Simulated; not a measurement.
# F6KTl2Mo, r2SCAN: a self-consistent calculation at fixed positions

Program: an electronic-structure code (development build), plane waves with its own PAW datasets. The cell matches entry 1527541 of the Crystallography Open Database, at 0.991 times its volume per atom.

## Input

Lengths are in Å, energies in eV and positions fractional. Keys for the starting density, mixing and convergence are left out.

```yaml
crystal:
  lattice:
    - [0.0, 4.474248, 4.474248]
    - [4.474248, 0.0, 4.474248]
    - [4.474248, 4.474248, 0.0]
  atoms:
    - { symbol: F, position: [0.773, 0.227, 0.227] }
    - { symbol: F, position: [0.227, 0.773, 0.227] }
    - { symbol: F, position: [0.227, 0.773, 0.773] }
    - { symbol: F, position: [0.773, 0.227, 0.773] }
    - { symbol: F, position: [0.227, 0.227, 0.773] }
    - { symbol: F, position: [0.773, 0.773, 0.227] }
    - { symbol: K, position: [0.5, 0.5, 0.5] }
    - { symbol: Tl, position: [0.25, 0.25, 0.25] }
    - { symbol: Tl, position: [0.75, 0.75, 0.75] }
    - { symbol: Mo, position: [0.0, 0.0, 0.0] }
kpoints:
  mp_grid: { grid: [4, 4, 4], shift: [0.0, 0.0, 0.0] }
magnetization:
  spin_polarized: false
scf:
  occupations: { method: fermi_dirac }
  lower_state_search: "off"
hamiltonian:
  pseudopotentials: { kind: paw }
  xc: r2scan
basis:
  ecutwfc: 500
```

## Result

- Free energy: -34290.8042 eV per cell, -3429.0804 eV per atom (its zero depends on the PAW datasets)
- Energy extrapolated to zero smearing: -34290.5966 eV per cell
- Valence electrons: 91
- k-points at the start of the run: 8
- Spin: not polarised

Electrons near each atom are the smooth valence density's integral over a sphere (radii in Å: F 0.96, K 1.40, Tl 1.40, Mo 1.40). The spheres may overlap, only waves up to 11 Å⁻¹ are summed, and the values aren't ionic charges.

| Atom | Electrons |
|---|---|
| F 1 | 6.74 |
| F 2 | 6.74 |
| F 3 | 6.74 |
| F 4 | 6.74 |
| F 5 | 6.74 |
| F 6 | 6.74 |
| K 7 | 7.97 |
| Tl 8 | 11.08 |
| Tl 9 | 11.08 |
| Mo 10 | 12.87 |

Long-wave Fourier components of the smooth valence density, as its integral over the cell times exp(-iG·r), in electrons:

| h k l | d, Å | Re | Im |
|---|---|---|---|
| 0 1 0 | 5.166 | 9.49 | 0.00 |
| 1 0 0 | 5.166 | 9.49 | 0.00 |
| 0 0 1 | 5.166 | 9.49 | 0.00 |
| 1 1 1 | 5.166 | 9.49 | 0.00 |
| 0 1 1 | 4.474 | 11.4 | 0.00 |
| 1 0 1 | 4.474 | 11.4 | 0.00 |
| 1 1 0 | 4.474 | 11.4 | 0.00 |
| 1 -1 0 | 3.164 | 17.5 | 0.00 |
| 1 2 1 | 3.164 | 17.5 | 0.00 |
| 2 1 1 | 3.164 | 17.5 | 0.00 |
| 0 1 -1 | 3.164 | 17.5 | 0.00 |
| 1 0 -1 | 3.164 | 17.5 | 0.00 |
| 1 1 2 | 3.164 | 17.5 | 0.00 |
| 0 2 1 | 2.698 | 0.88 | 0.00 |

This state isn't known to be the ground state.
